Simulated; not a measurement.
# S4Cr3, r2SCAN: a self-consistent calculation at fixed positions

Program: an electronic-structure code (development build), plane waves with its own PAW datasets. The cell is a known structure type with other elements put in, then strained and with its atoms displaced. It was generated, and needn't be a real material.

## Input

Lengths are in Å, energies in eV and positions fractional. Keys for the starting density, mixing and convergence are left out.

```yaml
crystal:
  lattice:
    - [0.008309, 3.466111, -0.118894]
    - [2.993638, -1.919399, 5.800316]
    - [6.059814, 0.014507, 0.142177]
  atoms:
    - { symbol: S, position: [0.850307, 0.735937, 0.511958] }
    - { symbol: S, position: [0.184216, 0.257511, 0.543433] }
    - { symbol: Cr, position: [0.17313, 0.474499, 0.77485], spin: 3.0 }
    - { symbol: Cr, position: [0.730971, 0.487582, 0.228147], spin: 3.0 }
    - { symbol: S, position: [0.408324, 0.789457, 0.90731] }
    - { symbol: S, position: [0.590364, 0.240172, 0.029634] }
    - { symbol: Cr, position: [0.518665, 0.958494, 0.540434], spin: 3.0 }
kpoints:
  mp_grid: { grid: [6, 3, 4], shift: [0.5, 0.5, 0.5] }
magnetization:
  spin_polarized: true
scf:
  occupations: { method: fermi_dirac }
hamiltonian:
  pseudopotentials: { kind: paw }
  xc: r2scan
basis:
  ecutwfc: 500
```

## Result

- Free energy: -13775.9263 eV per cell, -1967.9895 eV per atom (its zero depends on the PAW datasets)
- Energy extrapolated to zero smearing: -13775.8874 eV per cell
- Valence electrons: 66
- k-points at the start of the run: 36
- Spin: collinear
- Total spin moment of the cell: about 9.9 μB

Electrons near each atom are the smooth valence density's integral over a sphere (radii in Å: S 1.32, Cr 1.40). The spheres may overlap, only waves up to 11 Å⁻¹ are summed, and the values aren't ionic charges. The spin moments are the program's own, from other spheres that don't overlap.

| Atom | Electrons | Spin moment, μB |
|---|---|---|
| S 1 | 5.61 | -0.04 |
| S 2 | 5.48 | -0.07 |
| Cr 3 | 13.55 | 2.77 |
| Cr 4 | 13.15 | 3.13 |
| S 5 | 5.71 | -0.07 |
| S 6 | 5.49 | -0.08 |
| Cr 7 | 13.89 | 2.45 |

Long-wave Fourier components of the smooth valence density, as the integral over the cell of the density times exp(-iG·r), in electrons:

| h k l | d, Å | Re | Im |
|---|---|---|---|
| 0 1 0 | 5.659 | -11.6 | 0.10 |
| 0 1 1 | 5.383 | -15.2 | -0.84 |
| 0 0 1 | 5.303 | -8.68 | 6.31 |
| 1 -1 0 | 3.374 | -11.0 | 2.13 |
| 1 0 0 | 3.247 | -8.42 | 1.88 |
| 0 2 1 | 3.229 | -8.29 | -3.14 |
| 0 1 -1 | 3.177 | -9.24 | -6.17 |
| 0 1 2 | 3.030 | 23.0 | -1.09 |
| 1 0 1 | 3.011 | 21.6 | 1.99 |
| 1 -1 -1 | 2.998 | 21.0 | 2.31 |
| 0 2 0 | 2.829 | 16.0 | 9.61 |
| 1 -2 -1 | 2.727 | -1.86 | -4.52 |
| 1 -1 1 | 2.716 | -17.6 | -8.31 |
| 0 2 2 | 2.692 | -15.5 | -3.23 |

A later search on this cell and these settings reached a state 13 meV per atom lower, so the state above isn't the ground state.
